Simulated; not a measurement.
# PdCoO2, r2SCAN +U: a self-consistent calculation at fixed positions

Program: an electronic-structure code (development build), plane waves with its own PAW datasets. The cell is strained, with displaced atoms. It was generated, and needn't be a real material.

## Input

Lengths are in Å, energies in eV and positions fractional. Keys for the starting density, mixing and convergence are left out.

```yaml
crystal:
  lattice:
    - [1.436111, 2.529836, -0.013269]
    - [-1.457763, 2.542337, -0.013662]
    - [0.00804, -1.723297, 5.971456]
  atoms:
    - { symbol: Pd, position: [0.916163, 0.054573, 0.954633] }
    - { symbol: Co, position: [0.494064, 0.576684, 0.486447] }
    - { symbol: O, position: [0.141586, 0.188583, 0.328542] }
    - { symbol: O, position: [0.993903, 0.871063, 0.631998] }
kpoints:
  mp_grid: { grid: [7, 7, 3], shift: [0.5, 0.5, 0.0] }
magnetization:
  spin_polarized: true
scf:
  occupations: { method: gaussian, width: 0.1156 }
hamiltonian:
  pseudopotentials: { kind: paw }
  xc: r2scan
  hubbard:
    projectors: all-electron-ortho-atomic
    sites:
      - { species: Co, l: d, u_eff: 2.86 }
      - { species: Pd, l: d, u_eff: 2.09 }
basis:
  ecutwfc: 500
```

## Result

- Free energy: -13249.7576 eV per cell, -3312.4394 eV per atom (its zero depends on the PAW datasets)
- Energy extrapolated to zero smearing: -13249.7565 eV per cell
- Valence electrons: 47
- k-points at the start of the run: 74
- Spin: collinear
- Total spin moment of the cell: about 0.0 μB

Electrons near each atom are the smooth valence density's integral over a sphere (radii in Å: Pd 1.40, Co 1.39, O 0.95). The spheres may overlap, only waves up to 11 Å⁻¹ are summed, and the values aren't ionic charges. The spin moments are the program's own, from other spheres that don't overlap.

| Atom | Electrons | Spin moment, μB |
|---|---|---|
| Pd 1 | 17.23 | -0.01 |
| Co 2 | 18.20 | -0.02 |
| O 3 | 5.71 | 0.02 |
| O 4 | 5.90 | -0.01 |

Long-wave Fourier components of the smooth valence density, as its integral over the cell times exp(-iG·r), in electrons:

| h k l | d, Å | Re | Im |
|---|---|---|---|
| 0 0 1 | 5.962 | -6.50 | 2.34 |
| 0 0 2 | 2.981 | 19.2 | 7.70 |
| 1 1 -1 | 2.515 | 4.34 | 0.79 |
| 0 1 0 | 2.496 | 3.38 | 1.15 |
| 1 0 0 | 2.478 | 3.47 | 1.61 |
| 1 1 0 | 2.433 | 20.0 | -3.50 |
| 0 1 -1 | 2.432 | 19.7 | -12.4 |
| 1 0 -1 | 2.415 | 19.2 | 2.28 |
| 1 1 -2 | 2.216 | 12.1 | -4.15 |
| 0 1 1 | 2.192 | 11.2 | -4.04 |
| 1 0 1 | 2.180 | 10.2 | 9.12 |
| 0 1 -2 | 2.067 | -8.59 | 2.36 |
| 1 1 1 | 2.058 | -7.09 | 9.53 |
| 1 0 -2 | 2.057 | -5.33 | 3.77 |

This state isn't known to be the ground state.
